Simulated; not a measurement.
# As4Co6Li, LDA: a self-consistent calculation at fixed positions

Program: an electronic-structure code (development build), plane waves with its own PAW datasets. The cell is a known structure type with other elements put in, then strained and with its atoms displaced. It was generated, and needn't be a real material.

## Input

Lengths are in Å, energies in eV and positions fractional. Keys for the starting density, mixing and convergence are left out.

```yaml
crystal:
  lattice:
    - [0.031916, 5.076665, 0.021789]
    - [4.445257, -2.51069, -0.029865]
    - [2.998959, -0.009897, -6.682243]
  atoms:
    - { symbol: As, position: [0.382658, 0.679784, 0.510198] }
    - { symbol: As, position: [0.720201, 0.359919, 0.49312] }
    - { symbol: As, position: [0.130453, 0.272139, 0.853125] }
    - { symbol: As, position: [0.839526, 0.740646, 0.110814] }
    - { symbol: Co, position: [0.371559, 0.692909, 0.208678], spin: 3.0 }
    - { symbol: Co, position: [0.649245, 0.26986, 0.791022], spin: 3.0 }
    - { symbol: Li, position: [0.978464, 0.030747, 0.516086] }
    - { symbol: Co, position: [0.633279, 0.733426, 0.806513], spin: 3.0 }
    - { symbol: Co, position: [0.853788, 0.253376, 0.177099], spin: 3.0 }
    - { symbol: Co, position: [0.39493, 0.255106, 0.189487], spin: 3.0 }
    - { symbol: Co, position: [0.068582, 0.688743, 0.78735], spin: 3.0 }
kpoints:
  mp_grid: { grid: [4, 5, 3], shift: [0.0, 0.0, 0.0] }
magnetization:
  spin_polarized: true
scf:
  occupations: { method: fermi_dirac }
hamiltonian:
  pseudopotentials: { kind: paw }
  xc: lda
basis:
  ecutwfc: 420
```

## Result

- Free energy: -49667.8128 eV per cell, -4515.2557 eV per atom (its zero depends on the PAW datasets)
- Energy extrapolated to zero smearing: -49667.5677 eV per cell
- Valence electrons: 165
- k-points at the start of the run: 31
- Spin: collinear
- Total spin moment of the cell: about 4.7 μB

Electrons near each atom are the smooth valence density's integral over a sphere (radii in Å: As 1.40, Co 1.39, Li 1.40). The spheres may overlap, only waves up to 11 Å⁻¹ are summed, and the values aren't ionic charges. The spin moments are the program's own, from other spheres that don't overlap.

| Atom | Electrons | Spin moment, μB |
|---|---|---|
| As 1 | 14.27 | -0.01 |
| As 2 | 14.30 | 0.00 |
| As 3 | 14.57 | 0.00 |
| As 4 | 14.48 | -0.01 |
| Co 5 | 16.87 | 0.88 |
| Co 6 | 17.20 | 0.35 |
| Li 7 | 3.21 | -0.01 |
| Co 8 | 16.88 | 0.44 |
| Co 9 | 16.68 | 1.13 |
| Co 10 | 16.70 | 1.19 |
| Co 11 | 17.01 | 0.69 |

Long-wave Fourier components of the smooth valence density, as its integral over the cell times exp(-iG·r), in electrons:

| h k l | d, Å | Re | Im |
|---|---|---|---|
| 0 0 1 | 6.669 | 19.1 | 4.05 |
| 0 1 1 | 4.361 | -4.76 | -6.48 |
| 1 0 0 | 4.334 | -12.1 | 14.1 |
| 1 -1 0 | 4.276 | -9.83 | 4.44 |
| 0 1 0 | 4.062 | -27.2 | -0.64 |
| 1 0 1 | 4.050 | 3.94 | 12.7 |
| 1 -1 -1 | 4.036 | 8.17 | -0.15 |
| 0 1 2 | 3.343 | 3.83 | 0.80 |
| 0 0 2 | 3.335 | -40.5 | -6.16 |
| 1 0 -1 | 3.325 | 20.4 | -6.48 |
| 1 -1 1 | 3.280 | 22.3 | -2.67 |
| 1 -1 -2 | 2.974 | 8.85 | 0.80 |
| 0 1 -1 | 2.967 | 13.2 | 0.42 |
| 1 0 2 | 2.966 | 7.68 | 5.79 |

This state isn't known to be the ground state.
